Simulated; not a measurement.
# InRb2NaF6, PBE: a self-consistent calculation at fixed positions

Program: an electronic-structure code (development build), plane waves with its own PAW datasets. The cell is a crystal's, with a point defect. It was generated, and needn't be a real material.

## Input

Lengths are in Å, energies in eV and positions fractional. Keys for the starting density, mixing and convergence are left out.

```yaml
crystal:
  lattice:
    - [-0.003325, 4.286725, 4.322609]
    - [4.328888, -0.011432, 4.330715]
    - [4.315354, 4.281297, 0.002102]
  atoms:
    - { symbol: In, position: [0.992337, 0.998691, 0.000146] }
    - { symbol: Rb, position: [0.247193, 0.254861, 0.250794] }
    - { symbol: Rb, position: [0.749089, 0.754374, 0.751464] }
    - { symbol: Na, position: [0.505795, 0.50339, 0.496513] }
    - { symbol: F, position: [0.765947, 0.238868, 0.242461] }
    - { symbol: F, position: [0.236334, 0.761249, 0.236625] }
    - { symbol: F, position: [0.235404, 0.760907, 0.76218] }
    - { symbol: F, position: [0.758072, 0.246668, 0.754944] }
    - { symbol: F, position: [0.2414, 0.240598, 0.753398] }
    - { symbol: F, position: [0.76444, 0.760572, 0.231405] }
kpoints:
  mp_grid: { grid: [4, 4, 4], shift: [0.5, 0.0, 0.5] }
magnetization:
  spin_polarized: false
scf:
  occupations: { method: cold, width: 0.0205 }
  lower_state_search: "off"
hamiltonian:
  pseudopotentials: { kind: paw }
  xc: pbe
basis:
  ecutwfc: 420
```

## Result

- Free energy: -18479.6707 eV per cell, -1847.9671 eV per atom (its zero depends on the PAW datasets)
- Energy extrapolated to zero smearing: -18479.6707 eV per cell
- Valence electrons: 82
- k-points at the start of the run: 32
- Spin: not polarised

Electrons near each atom are the smooth valence density's integral over a sphere (radii in Å: In 1.40, Rb 1.40, Na 1.40, F 0.96). The spheres may overlap, only waves up to 11 Å⁻¹ are summed, and the values aren't ionic charges.

| Atom | Electrons |
|---|---|
| In 1 | 11.82 |
| Rb 2 | 7.46 |
| Rb 3 | 7.46 |
| Na 4 | 8.51 |
| F 5 | 6.71 |
| F 6 | 6.72 |
| F 7 | 6.72 |
| F 8 | 6.72 |
| F 9 | 6.71 |
| F 10 | 6.73 |

Long-wave Fourier components of the smooth valence density, as its integral over the cell times exp(-iG·r), in electrons:

| h k l | d, Å | Re | Im |
|---|---|---|---|
| 0 1 0 | 4.993 | 4.61 | 0.21 |
| 1 0 0 | 4.980 | 5.47 | 0.73 |
| 1 1 1 | 4.975 | 4.57 | 0.84 |
| 0 0 1 | 4.972 | 4.79 | -0.11 |
| 1 1 0 | 4.326 | 17.9 | 0.44 |
| 0 1 1 | 4.324 | 17.9 | 1.26 |
| 1 0 1 | 4.290 | 17.9 | -0.14 |
| 1 2 1 | 3.062 | 11.8 | -0.47 |
| 1 0 -1 | 3.054 | 11.9 | 0.66 |
| 1 -1 0 | 3.051 | 11.9 | -0.03 |
| 0 1 -1 | 3.048 | 11.8 | 0.91 |
| 2 1 1 | 3.044 | 11.8 | -0.55 |
| 1 1 2 | 3.039 | 11.8 | 0.73 |
| 0 2 1 | 2.610 | -0.73 | 0.28 |

This state isn't known to be the ground state.
